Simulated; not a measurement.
# Sr2YO6Os, r2SCAN with spin-orbit coupling: a self-consistent calculation at fixed positions

Program: an electronic-structure code (development build), plane waves with its own PAW datasets. The cell is a known structure type with other elements put in, at an estimated volume. It was generated, and needn't be a real material.

## Input

Lengths are in Å, energies in eV and positions fractional. Keys for the starting density, mixing and convergence are left out.

```yaml
crystal:
  lattice:
    - [0.0, 4.092027, 4.092027]
    - [4.092027, 0.0, 4.092027]
    - [4.092027, 4.092027, 0.0]
  atoms:
    - { symbol: Sr, position: [0.25, 0.25, 0.25] }
    - { symbol: Sr, position: [0.75, 0.75, 0.75] }
    - { symbol: "Y", position: [0.5, 0.5, 0.5] }
    - { symbol: O, position: [0.75, 0.25, 0.25] }
    - { symbol: O, position: [0.25, 0.75, 0.25] }
    - { symbol: O, position: [0.25, 0.75, 0.75] }
    - { symbol: O, position: [0.75, 0.25, 0.75] }
    - { symbol: O, position: [0.25, 0.25, 0.75] }
    - { symbol: O, position: [0.75, 0.75, 0.25] }
    - { symbol: Os, position: [0.0, 0.0, 0.0] }
kpoints:
  mp_grid: { grid: [4, 4, 4], shift: [0.0, 0.0, 0.0] }
magnetization:
  noncollinear: true
  spin_orbit: true
scf:
  occupations: { method: gaussian, width: 0.0128 }
hamiltonian:
  pseudopotentials: { kind: paw_fr }
  xc: r2scan
basis:
  ecutwfc: 500
```

## Result

- Free energy: -25750.1190 eV per cell, -2575.0119 eV per atom (its zero depends on the PAW datasets)
- Energy extrapolated to zero smearing: -25750.1190 eV per cell
- Valence electrons: 83
- k-points at the start of the run: 8
- Spin: spinor wavefunctions, with every site's spin moment under 0.01 μB

Electrons near each atom are the smooth valence density's integral over a sphere (radii in Å: Sr 1.40, Y 1.40, O 0.95, Os 1.40). The spheres may overlap, only waves up to 11 Å⁻¹ are summed, and the values aren't ionic charges.

| Atom | Electrons |
|---|---|
| Sr 1 | 7.95 |
| Sr 2 | 7.95 |
| Y 3 | 9.94 |
| O 4 | 5.74 |
| O 5 | 5.74 |
| O 6 | 5.74 |
| O 7 | 5.74 |
| O 8 | 5.74 |
| O 9 | 5.74 |
| Os 10 | 14.97 |

Long-wave Fourier components of the smooth valence density, as its integral over the cell times exp(-iG·r), in electrons:

| h k l | d, Å | Re | Im |
|---|---|---|---|
| 0 0 1 | 4.725 | 4.38 | 0.00 |
| 0 1 0 | 4.725 | 4.38 | 0.00 |
| 1 0 0 | 4.725 | 4.38 | 0.00 |
| 1 1 1 | 4.725 | 4.38 | 0.00 |
| 0 1 1 | 4.092 | 16.5 | 0.00 |
| 1 0 1 | 4.092 | 16.5 | 0.00 |
| 1 1 0 | 4.092 | 16.5 | 0.00 |
| 1 2 1 | 2.893 | 13.6 | 0.00 |
| 2 1 1 | 2.893 | 13.6 | 0.00 |
| 0 1 -1 | 2.893 | 13.6 | 0.00 |
| 1 0 -1 | 2.893 | 13.6 | 0.00 |
| 1 1 2 | 2.893 | 13.6 | 0.00 |
| 1 -1 0 | 2.893 | 13.6 | 0.00 |
| 0 1 2 | 2.468 | 2.94 | 0.00 |

A later search on this cell and these settings reached a state 54 meV per atom lower, so the state above isn't the ground state.
